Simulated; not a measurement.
# ErBi2O4Se, PBE +U: a self-consistent calculation at fixed positions

Program: an electronic-structure code (development build), plane waves with its own PAW datasets. The cell is a known structure type with other elements put in, then strained and with its atoms displaced. It was generated, and needn't be a real material.

## Input

Lengths are in Å, energies in eV and positions fractional. Keys for the starting density, mixing and convergence are left out.

```yaml
crystal:
  lattice:
    - [3.861545, -0.060983, -0.000103]
    - [-0.060983, 3.696632, 0.017137]
    - [-0.000252, 0.04181, 9.189731]
  atoms:
    - { symbol: Er, position: [0.97834, 0.027979, 0.977907], spin: 3.0 }
    - { symbol: Bi, position: [0.459696, 0.500925, 0.751061] }
    - { symbol: Bi, position: [0.530632, 0.475877, 0.254146] }
    - { symbol: O, position: [0.536857, 0.017364, 0.865858] }
    - { symbol: O, position: [0.0146, 0.445096, 0.848247] }
    - { symbol: O, position: [0.524832, 0.013707, 0.155522] }
    - { symbol: O, position: [0.019084, 0.49569, 0.1297] }
    - { symbol: Se, position: [0.061929, 0.039627, 0.50225] }
kpoints:
  mp_grid: { grid: [5, 5, 2], shift: [0.5, 0.5, 0.0] }
magnetization:
  spin_polarized: true
scf:
  occupations: { method: methfessel_paxton, width: 0.0812 }
hamiltonian:
  pseudopotentials: { kind: paw }
  xc: pbe
  hubbard:
    sites: [{ species: Er, l: f, u_eff: 3.87 }]
    projectors: all-electron-ortho-atomic
basis:
  ecutwfc: 420
```

## Result

- Free energy: -44619.1488 eV per cell, -5577.3936 eV per atom (its zero depends on the PAW datasets)
- Energy extrapolated to zero smearing: -44619.1489 eV per cell
- Valence electrons: 92
- k-points at the start of the run: 26
- Spin: collinear
- Total spin moment of the cell: about 3.0 μB

Electrons near each atom are the smooth valence density's integral over a sphere (radii in Å: Er 1.40, Bi 1.40, O 0.95, Se 1.40). The spheres may overlap, only waves up to 11 Å⁻¹ are summed, and the values aren't ionic charges. The spin moments are the program's own, from other spheres that don't overlap.

| Atom | Electrons | Spin moment, μB |
|---|---|---|
| Er 1 | 20.49 | 2.88 |
| Bi 2 | 13.09 | 0.00 |
| Bi 3 | 13.01 | 0.00 |
| O 4 | 5.87 | 0.00 |
| O 5 | 5.94 | 0.01 |
| O 6 | 5.81 | 0.00 |
| O 7 | 5.72 | 0.01 |
| Se 8 | 14.76 | 0.01 |

Eigenvalues of the Hubbard occupation matrices (spin up; spin down):

- Er 1 4f: 1.00 1.00 1.00 1.00 1.00 1.00 1.00; 0.01 0.02 0.05 1.00 1.00 1.00 1.00

Long-wave Fourier components of the smooth valence density, as its integral over the cell times exp(-iG·r), in electrons:

| h k l | d, Å | Re | Im |
|---|---|---|---|
| 0 0 1 | 9.189 | 19.5 | 3.05 |
| 0 0 2 | 4.595 | 3.99 | 5.18 |
| 1 0 0 | 3.860 | 9.18 | -2.17 |
| 0 1 0 | 3.695 | 9.39 | -10.0 |
| 1 0 1 | 3.559 | 8.66 | 10.5 |
| 1 0 -1 | 3.559 | 1.68 | 3.77 |
| 0 1 1 | 3.439 | 4.45 | 0.15 |
| 0 1 -1 | 3.417 | 3.73 | -2.96 |
| 0 0 3 | 3.063 | -13.1 | 6.35 |
| 1 0 2 | 2.956 | 37.8 | 0.60 |
| 1 0 -2 | 2.955 | 40.3 | -4.65 |
| 0 1 2 | 2.893 | 40.2 | 0.53 |
| 0 1 -2 | 2.867 | 35.8 | -6.92 |
| 1 -1 0 | 2.713 | 19.8 | 5.40 |

This state isn't known to be the ground state. An open f shell has many self-consistent states, and a run often ends in a higher one.
